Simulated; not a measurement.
# Zn2SrSb2, a composed functional: a self-consistent calculation at fixed positions

Program: an electronic-structure code (development build), plane waves with its own PAW datasets. The cell matches entry 7221361 of the Crystallography Open Database, at 1.013 times its volume per atom.

## Input

Lengths are in Å, energies in eV and positions fractional. Keys for the starting density, mixing and convergence are left out.

```yaml
crystal:
  lattice:
    - [2.259551, 3.913653, 0.0]
    - [-2.259551, 3.913653, 0.0]
    - [0.0, 0.0, 7.748754]
  atoms:
    - { symbol: Zn, position: [0.3333, 0.3334, 0.6311] }
    - { symbol: Zn, position: [0.6667, 0.6666, 0.3689] }
    - { symbol: Sr, position: [0.0, 0.0, 0.0] }
    - { symbol: Sb, position: [0.3333, 0.3334, 0.2688] }
    - { symbol: Sb, position: [0.6667, 0.6666, 0.7312] }
kpoints:
  mp_grid: { grid: [5, 5, 3], shift: [0.0, 0.0, 0.5] }
magnetization:
  spin_polarized: false
scf:
  occupations: { method: gaussian, width: 0.0959 }
  lower_state_search: "off"
hamiltonian:
  pseudopotentials: { kind: paw }
  xc:
    exchange: { pbe: { weight: 1.0, kappa: 1.016, mu: 0.1455 } }
    correlation: lyp
basis:
  ecutwfc: 420
```

## Result

- Free energy: -22908.8840 eV per cell, -4581.7768 eV per atom (its zero depends on the PAW datasets)
- Energy extrapolated to zero smearing: -22908.8829 eV per cell
- Valence electrons: 64
- k-points at the start of the run: 24
- Spin: not polarised

Electrons near each atom are the smooth valence density's integral over a sphere (radii in Å: Zn 1.40, Sr 1.40, Sb 1.40). The spheres may overlap, only waves up to 11 Å⁻¹ are summed, and the values aren't ionic charges.

| Atom | Electrons |
|---|---|
| Zn 1 | 11.16 |
| Zn 2 | 11.16 |
| Sr 3 | 8.03 |
| Sb 4 | 13.27 |
| Sb 5 | 13.27 |

Long-wave Fourier components of the smooth valence density, as its integral over the cell times exp(-iG·r), in electrons:

| h k l | d, Å | Re | Im |
|---|---|---|---|
| 0 0 1 | 7.749 | -9.93 | 0.00 |
| 0 1 0 | 3.914 | -14.4 | 0.00 |
| 1 0 0 | 3.914 | -14.4 | 0.00 |
| 1 1 0 | 3.914 | -14.4 | 0.00 |
| 0 0 2 | 3.874 | -16.4 | 0.00 |
| 0 1 1 | 3.493 | 7.03 | 0.00 |
| 0 1 -1 | 3.493 | 18.4 | 0.00 |
| 1 0 1 | 3.493 | 7.02 | 0.00 |
| 1 0 -1 | 3.493 | 18.4 | 0.00 |
| 1 1 1 | 3.493 | 18.4 | 0.00 |
| 1 1 -1 | 3.493 | 7.02 | 0.00 |
| 0 1 2 | 2.753 | 2.28 | 0.00 |
| 0 1 -2 | 2.753 | 23.4 | 0.00 |
| 1 0 2 | 2.753 | 2.26 | 0.00 |

This state isn't known to be the ground state.
